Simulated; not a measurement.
# Na4Be4As3C, r2SCAN: a self-consistent calculation at fixed positions

Program: an electronic-structure code (development build), plane waves with its own PAW datasets. The cell is a crystal's, with a point defect. It was generated, and needn't be a real material.

## Input

Lengths are in Å, energies in eV and positions fractional. Keys for the starting density, mixing and convergence are left out.

```yaml
crystal:
  lattice:
    - [5.868466, 3.413268, 0.050081]
    - [-1.932627, 3.372516, -0.101443]
    - [4.078012, -0.151545, 8.800689]
  atoms:
    - { symbol: Na, position: [0.000301, 0.002834, 0.005496] }
    - { symbol: Na, position: [0.500192, 0.506715, 0.003283] }
    - { symbol: Na, position: [0.251584, 0.743076, 0.497429] }
    - { symbol: Na, position: [0.75309, 0.251767, 0.497174] }
    - { symbol: Be, position: [0.294486, 0.362346, 0.74595] }
    - { symbol: Be, position: [0.788937, 0.876106, 0.751982] }
    - { symbol: Be, position: [0.205439, 0.130556, 0.249633] }
    - { symbol: Be, position: [0.710036, 0.6179, 0.251626] }
    - { symbol: As, position: [0.045184, 0.632586, 0.252892] }
    - { symbol: C, position: [0.547776, 0.12154, 0.246503] }
    - { symbol: As, position: [0.451053, 0.851061, 0.749265] }
    - { symbol: As, position: [0.951251, 0.376344, 0.75354] }
kpoints:
  mp_grid: { grid: [3, 5, 2], shift: [0.0, 0.5, 0.5] }
magnetization:
  spin_polarized: false
scf:
  occupations: { method: fermi_dirac }
  lower_state_search: "off"
hamiltonian:
  pseudopotentials: { kind: paw }
  xc: r2scan
total_charge: -1
basis:
  ecutwfc: 500
```

## Result

- Free energy: -21168.5076 eV per cell, -1764.0423 eV per atom (its zero depends on the PAW datasets)
- Energy extrapolated to zero smearing: -21168.4915 eV per cell
- Valence electrons: 94
- k-points at the start of the run: 15
- Spin: not polarised

Electrons near each atom are the smooth valence density's integral over a sphere (radii in Å: Na 1.40, Be 1.31, As 1.40, C 1.06). The spheres may overlap, only waves up to 11 Å⁻¹ are summed, and the values aren't ionic charges.

| Atom | Electrons |
|---|---|
| Na 1 | 8.28 |
| Na 2 | 8.27 |
| Na 3 | 8.27 |
| Na 4 | 8.28 |
| Be 5 | 1.95 |
| Be 6 | 1.92 |
| Be 7 | 1.81 |
| Be 8 | 1.62 |
| As 9 | 14.34 |
| C 10 | 3.28 |
| As 11 | 14.33 |
| As 12 | 14.32 |

Long-wave Fourier components of the smooth valence density, as its integral over the cell times exp(-iG·r), in electrons:

| h k l | d, Å | Re | Im |
|---|---|---|---|
| 0 0 1 | 8.715 | 0.04 | 9.45 |
| 1 0 1 | 6.359 | -2.70 | -9.37 |
| 1 0 0 | 6.293 | 9.48 | -2.69 |
| 1 0 2 | 4.448 | -8.79 | 3.50 |
| 1 0 -1 | 4.381 | 2.42 | 9.05 |
| 0 0 2 | 4.357 | -14.5 | 0.40 |
| 0 1 -1 | 3.833 | -4.88 | -4.47 |
| 0 1 0 | 3.748 | -7.36 | 7.74 |
| 2 0 1 | 3.394 | 6.44 | 5.94 |
| 1 1 0 | 3.381 | 11.7 | -8.22 |
| 1 -1 1 | 3.360 | 8.15 | -6.76 |
| 0 1 -2 | 3.311 | 6.21 | -6.10 |
| 1 1 -1 | 3.194 | -29.1 | 2.43 |
| 1 -1 2 | 3.193 | 27.2 | -5.34 |

This state isn't known to be the ground state.
